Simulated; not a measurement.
# Ag4In2La2, a composed functional: a self-consistent calculation at fixed positions

Program: an electronic-structure code (development build), plane waves with its own PAW datasets. The cell is strained, with displaced atoms. It was generated, and needn't be a real material.

## Input

Lengths are in Å, energies in eV and positions fractional. Keys for the starting density, mixing and convergence are left out.

```yaml
crystal:
  lattice:
    - [-3.525096, 0.075721, 3.576489]
    - [3.583352, 0.03145, 3.634745]
    - [-0.044271, 6.953638, 0.107171]
  atoms:
    - { symbol: Ag, position: [0.974266, 0.497685, 0.273487] }
    - { symbol: Ag, position: [0.493613, 0.969946, 0.761096] }
    - { symbol: Ag, position: [0.998864, 0.492161, 0.769554] }
    - { symbol: Ag, position: [0.489541, 0.004862, 0.256841] }
    - { symbol: In, position: [0.987902, 0.968327, 0.98481] }
    - { symbol: In, position: [0.483334, 0.462073, 0.528962] }
    - { symbol: La, position: [0.991902, 0.956516, 0.487874] }
    - { symbol: La, position: [0.502242, 0.53037, 0.000281] }
kpoints:
  mp_grid: { grid: [4, 4, 3], shift: [0.5, 0.5, 0.0] }
magnetization:
  spin_polarized: false
scf:
  occupations: { method: methfessel_paxton, width: 0.0408 }
  lower_state_search: "off"
hamiltonian:
  pseudopotentials: { kind: paw }
  xc: { exchange: r2scan, correlation: pbe }
basis:
  ecutwfc: 500
```

## Result

- Free energy: -54167.5170 eV per cell, -6770.9396 eV per atom (its zero depends on the PAW datasets)
- Energy extrapolated to zero smearing: -54167.5170 eV per cell
- Valence electrons: 124
- k-points at the start of the run: 24
- Spin: not polarised

Electrons near each atom are the smooth valence density's integral over a sphere (radii in Å: Ag 1.40, In 1.40, La 1.40). The spheres may overlap, only waves up to 11 Å⁻¹ are summed, and the values aren't ionic charges.

| Atom | Electrons |
|---|---|
| Ag 1 | 18.16 |
| Ag 2 | 18.19 |
| Ag 3 | 18.18 |
| Ag 4 | 18.14 |
| In 5 | 11.49 |
| In 6 | 11.47 |
| La 7 | 8.29 |
| La 8 | 8.31 |

Long-wave Fourier components of the smooth valence density, as the integral over the cell of the density times exp(-iG·r), in electrons:

| h k l | d, Å | Re | Im |
|---|---|---|---|
| 0 0 1 | 6.951 | 0.20 | 2.54 |
| 0 1 0 | 5.103 | -0.33 | 4.58 |
| 1 0 0 | 5.019 | -0.16 | 1.20 |
| 0 1 1 | 4.138 | 4.83 | 2.21 |
| 1 0 1 | 4.129 | 7.84 | 0.11 |
| 0 1 -1 | 4.090 | 9.70 | 5.29 |
| 1 0 -1 | 4.012 | 3.87 | 2.11 |
| 1 1 0 | 3.604 | -29.5 | -1.11 |
| 1 -1 0 | 3.554 | -28.8 | -3.18 |
| 0 0 2 | 3.475 | -28.3 | 9.92 |
| 1 1 1 | 3.240 | 0.77 | -0.81 |
| 1 -1 1 | 3.181 | -5.35 | 4.11 |
| 1 1 -1 | 3.160 | -0.02 | -4.54 |
| 1 -1 -1 | 3.148 | 5.56 | 0.51 |

This state isn't known to be the ground state.
